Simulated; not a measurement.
# Tl4Cl4, r2SCAN: a self-consistent calculation at fixed positions

Program: an electronic-structure code (development build), plane waves with its own PAW datasets. The cell is a known structure type with other elements put in, then strained and with its atoms displaced. It was generated, and needn't be a real material.

## Input

Lengths are in Å, energies in eV and positions fractional. Keys for the starting density, mixing and convergence are left out.

```yaml
crystal:
  lattice:
    - [5.650844, 0.031845, -0.050872]
    - [0.037488, 6.710083, 0.010099]
    - [-0.053948, 0.009098, 6.198237]
  atoms:
    - { symbol: Tl, position: [0.275028, 0.984835, 0.182877] }
    - { symbol: Tl, position: [0.73298, 0.014221, 0.275174] }
    - { symbol: Tl, position: [0.241368, 0.482511, 0.77968] }
    - { symbol: Tl, position: [0.74774, 0.517665, 0.741344] }
    - { symbol: Cl, position: [0.255485, 0.560584, 0.20123] }
    - { symbol: Cl, position: [0.775221, 0.47097, 0.175768] }
    - { symbol: Cl, position: [0.267426, 0.855935, 0.650691] }
    - { symbol: Cl, position: [0.754158, 0.153562, 0.674037] }
kpoints:
  mp_grid: { grid: [3, 3, 3], shift: [0.5, 0.0, 0.0] }
magnetization:
  spin_polarized: false
scf:
  occupations: { method: fermi_dirac, width: 0.1337 }
  lower_state_search: "off"
hamiltonian:
  pseudopotentials: { kind: paw }
  xc: r2scan
basis:
  ecutwfc: 500
```

## Result

- Free energy: -50173.4835 eV per cell, -6271.6854 eV per atom (its zero depends on the PAW datasets)
- Energy extrapolated to zero smearing: -50173.4715 eV per cell
- Valence electrons: 80
- k-points at the start of the run: 14
- Spin: not polarised

Electrons near each atom are the smooth valence density's integral over a sphere (radii in Å: Tl 1.40, Cl 1.28). The spheres may overlap, only waves up to 11 Å⁻¹ are summed, and the values aren't ionic charges.

| Atom | Electrons |
|---|---|
| Tl 1 | 11.21 |
| Tl 2 | 11.23 |
| Tl 3 | 11.29 |
| Tl 4 | 11.33 |
| Cl 5 | 6.23 |
| Cl 6 | 6.22 |
| Cl 7 | 6.21 |
| Cl 8 | 6.27 |

Long-wave Fourier components of the smooth valence density, as the integral over the cell of the density times exp(-iG·r), in electrons:

| h k l | d, Å | Re | Im |
|---|---|---|---|
| 0 1 0 | 6.710 | -4.59 | 1.07 |
| 0 0 1 | 6.197 | 2.38 | 0.04 |
| 1 0 0 | 5.650 | -2.11 | 0.04 |
| 0 1 1 | 4.560 | -4.47 | -22.1 |
| 0 1 -1 | 4.545 | -7.33 | 22.0 |
| 1 1 0 | 4.346 | 6.92 | -1.34 |
| 1 -1 0 | 4.298 | -14.2 | 0.45 |
| 1 0 -1 | 4.213 | 0.37 | -7.64 |
| 1 0 1 | 4.139 | 0.08 | -4.07 |
| 1 1 -1 | 3.578 | -4.42 | -5.13 |
| 1 -1 -1 | 3.558 | 1.54 | -4.45 |
| 1 1 1 | 3.539 | -2.21 | -0.30 |
| 1 -1 1 | 3.506 | 2.69 | -1.38 |
| 0 2 0 | 3.355 | 34.5 | -1.16 |

This state isn't known to be the ground state.
